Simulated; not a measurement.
# TaO2, PBE: a self-consistent calculation at fixed positions

Program: an electronic-structure code (development build), plane waves with its own PAW datasets. The system is an isolated atom, molecule or cluster in a periodic box.

## Input

Lengths are in Å, energies in eV and positions fractional. Keys for the starting density, mixing and convergence are left out.

```yaml
crystal:
  lattice:
    - [12.760089, 0.0, 0.0]
    - [0.0, 13.984943, 0.0]
    - [0.0, 0.0, 13.508343]
  atoms:
    - { symbol: Ta, position: [0.492176493, 0.536992989, 0.431354951] }
    - { symbol: O, position: [0.543350288, 0.583345415, 0.568645049] }
    - { symbol: O, position: [0.456649712, 0.416654585, 0.495427393] }
kpoints:
  mp_grid: { grid: [1, 1, 1], shift: [0.0, 0.0, 0.0] }
magnetization:
  spin_polarized: false
scf:
  occupations: { method: gaussian, width: 0.0747 }
  lower_state_search: "off"
hamiltonian:
  pseudopotentials: { kind: paw }
  xc: pbe
basis:
  ecutwfc: 420
```

## Result

- Free energy: -11060.9117 eV per cell, -3686.9706 eV per atom (its zero depends on the PAW datasets)
- Energy extrapolated to zero smearing: -11060.8906 eV per cell
- Valence electrons: 25
- k-points at the start of the run: 1
- Spin: not polarised

Electrons near each atom are the smooth valence density's integral over a sphere (radii in Å: Ta 1.40, O 0.95). The spheres may overlap, only waves up to 11 Å⁻¹ are summed, and the values aren't ionic charges.

| Atom | Electrons |
|---|---|
| Ta 1 | 11.00 |
| O 2 | 5.37 |
| O 3 | 5.44 |

Long-wave Fourier components of the smooth valence density, as its integral over the cell times exp(-iG·r), in electrons:

| h k l | d, Å | Re | Im |
|---|---|---|---|
| 0 1 0 | 13.985 | -22.3 | 2.69 |
| 0 0 1 | 13.508 | -22.7 | -2.39 |
| 1 0 0 | 12.760 | -23.7 | -0.56 |
| 0 1 1 | 9.716 | 19.9 | 0.38 |
| 0 1 -1 | 9.716 | 20.6 | -4.58 |
| 1 1 0 | 9.426 | 19.7 | -2.05 |
| 1 -1 0 | 9.426 | 22.8 | 3.11 |
| 1 0 1 | 9.276 | 20.6 | 2.97 |
| 1 0 -1 | 9.276 | 22.5 | -1.69 |
| 1 1 1 | 7.730 | -16.6 | -1.36 |
| 1 1 -1 | 7.730 | -18.9 | 4.19 |
| 1 -1 1 | 7.730 | -20.2 | -4.66 |
| 1 -1 -1 | 7.730 | -21.2 | -0.56 |
| 0 2 0 | 6.992 | 15.4 | -4.72 |

This state isn't known to be the ground state.
